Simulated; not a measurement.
# TeAu2Rb2, PBE: a self-consistent calculation at fixed positions

Program: an electronic-structure code (development build), plane waves with its own PAW datasets. The cell is a crystal's, with a point defect. It was generated, and needn't be a real material.

## Input

Lengths are in Å, energies in eV and positions fractional. Keys for the starting density, mixing and convergence are left out.

```yaml
crystal:
  lattice:
    - [5.841645, -0.096035, -0.042535]
    - [-0.082154, 4.8219, -0.031859]
    - [-0.051628, -0.045204, 7.286739]
  atoms:
    - { symbol: Te, position: [0.245997, 0.009576, 0.296244] }
    - { symbol: Au, position: [0.003075, 0.013316, 0.000521] }
    - { symbol: Au, position: [0.489853, 0.995126, 0.997815] }
    - { symbol: Rb, position: [0.261431, 0.508754, 0.712954] }
    - { symbol: Rb, position: [0.755408, 0.494067, 0.299431] }
kpoints:
  mp_grid: { grid: [3, 4, 3], shift: [0.0, 0.0, 0.5] }
magnetization:
  spin_polarized: false
scf:
  occupations: { method: gaussian, width: 0.0589 }
  lower_state_search: "off"
hamiltonian:
  pseudopotentials: { kind: paw }
  xc: pbe
basis:
  ecutwfc: 420
```

## Result

- Free energy: -39814.8764 eV per cell, -7962.9753 eV per atom (its zero depends on the PAW datasets)
- Energy extrapolated to zero smearing: -39814.8764 eV per cell
- Valence electrons: 72
- k-points at the start of the run: 19
- Spin: not polarised

Electrons near each atom are the smooth valence density's integral over a sphere (radii in Å: Te 1.40, Au 1.40, Rb 1.40). The spheres may overlap, only waves up to 11 Å⁻¹ are summed, and the values aren't ionic charges.

| Atom | Electrons |
|---|---|
| Te 1 | 14.23 |
| Au 2 | 17.81 |
| Au 3 | 17.80 |
| Rb 4 | 7.45 |
| Rb 5 | 7.46 |

Long-wave Fourier components of the smooth valence density, as its integral over the cell times exp(-iG·r), in electrons:

| h k l | d, Å | Re | Im |
|---|---|---|---|
| 0 0 1 | 7.286 | 26.7 | -13.6 |
| 1 0 0 | 5.839 | 0.10 | -15.0 |
| 0 1 0 | 4.820 | 31.4 | -1.49 |
| 1 0 -1 | 4.589 | 0.23 | 3.19 |
| 1 0 1 | 4.524 | -0.32 | 0.78 |
| 0 1 -1 | 4.044 | 29.6 | 10.4 |
| 0 1 1 | 3.995 | 27.0 | -11.5 |
| 1 -1 0 | 3.780 | 0.63 | -10.6 |
| 1 1 0 | 3.657 | 0.27 | -13.5 |
| 0 0 2 | 3.643 | 9.08 | 7.28 |
| 1 -1 1 | 3.356 | -19.1 | 3.02 |
| 1 -1 -1 | 3.354 | 18.7 | 4.35 |
| 1 1 -1 | 3.294 | 18.5 | 0.07 |
| 1 1 1 | 3.244 | -18.4 | 1.39 |

This state isn't known to be the ground state.
